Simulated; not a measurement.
# N8, r2SCAN: a self-consistent calculation at fixed positions

Program: an electronic-structure code (development build), plane waves with its own PAW datasets. The cell is strained, with displaced atoms. It was generated, and needn't be a real material.

## Input

Lengths are in Å, energies in eV and positions fractional. Keys for the starting density, mixing and convergence are left out.

```yaml
crystal:
  lattice:
    - [5.61015627, -0.00405062, 0.01565637]
    - [-0.00405062, 5.59211426, 0.07371375]
    - [0.01565637, 0.07371375, 5.5821552]
  atoms:
    - { symbol: "N", position: [0.0626735, 0.05490518, 0.05447821] }
    - { symbol: "N", position: [0.43779725, 0.93685863, 0.55776354] }
    - { symbol: "N", position: [0.54074212, 0.44351545, 0.9377934] }
    - { symbol: "N", position: [0.94759454, 0.55899176, 0.44562992] }
    - { symbol: "N", position: [0.9482729, 0.94010557, 0.94843754] }
    - { symbol: "N", position: [0.54223424, 0.05233733, 0.4403381] }
    - { symbol: "N", position: [0.45354146, 0.55434834, 0.05824337] }
    - { symbol: "N", position: [0.06083712, 0.45207684, 0.55283749] }
kpoints:
  mp_grid: { grid: [3, 3, 3], shift: [0.5, 0.0, 0.0] }
magnetization:
  spin_polarized: false
scf:
  occupations: { method: fermi_dirac }
  lower_state_search: "off"
hamiltonian:
  pseudopotentials: { kind: paw }
  xc: r2scan
basis:
  ecutwfc: 500
```

## Result

- Free energy: -3078.2708 eV per cell, -384.7838 eV per atom (its zero depends on the PAW datasets)
- Energy extrapolated to zero smearing: -3078.2708 eV per cell
- Valence electrons: 40
- k-points at the start of the run: 14
- Spin: not polarised

Electrons near each atom are the smooth valence density's integral over a sphere (radii in Å: N 1.02). The spheres may overlap, only waves up to 11 Å⁻¹ are summed, and the values aren't ionic charges.

| Atom | Electrons |
|---|---|
| N 1 | 5.55 |
| N 2 | 5.62 |
| N 3 | 5.74 |
| N 4 | 5.72 |
| N 5 | 5.55 |
| N 6 | 5.62 |
| N 7 | 5.74 |
| N 8 | 5.72 |

Long-wave Fourier components of the smooth valence density, as its integral over the cell times exp(-iG·r), in electrons:

| h k l | d, Å | Re | Im |
|---|---|---|---|
| 1 0 0 | 5.610 | -0.34 | -1.17 |
| 0 1 0 | 5.591 | -0.14 | 0.64 |
| 0 0 1 | 5.581 | -0.03 | -0.06 |
| 0 1 1 | 4.003 | 0.20 | -0.62 |
| 1 0 1 | 3.968 | 0.00 | 0.17 |
| 1 -1 0 | 3.963 | 0.34 | -0.59 |
| 1 1 0 | 3.957 | -0.14 | 0.00 |
| 1 0 -1 | 3.945 | -0.27 | 0.34 |
| 0 1 -1 | 3.898 | 0.28 | -0.15 |
| 1 1 1 | 3.263 | 22.4 | 0.45 |
| 1 -1 -1 | 3.254 | 23.0 | -0.10 |
| 1 -1 1 | 3.209 | 22.7 | 0.04 |
| 1 1 -1 | 3.194 | 22.4 | -0.12 |
| 2 0 0 | 2.805 | 19.0 | 0.23 |

This state isn't known to be the ground state.
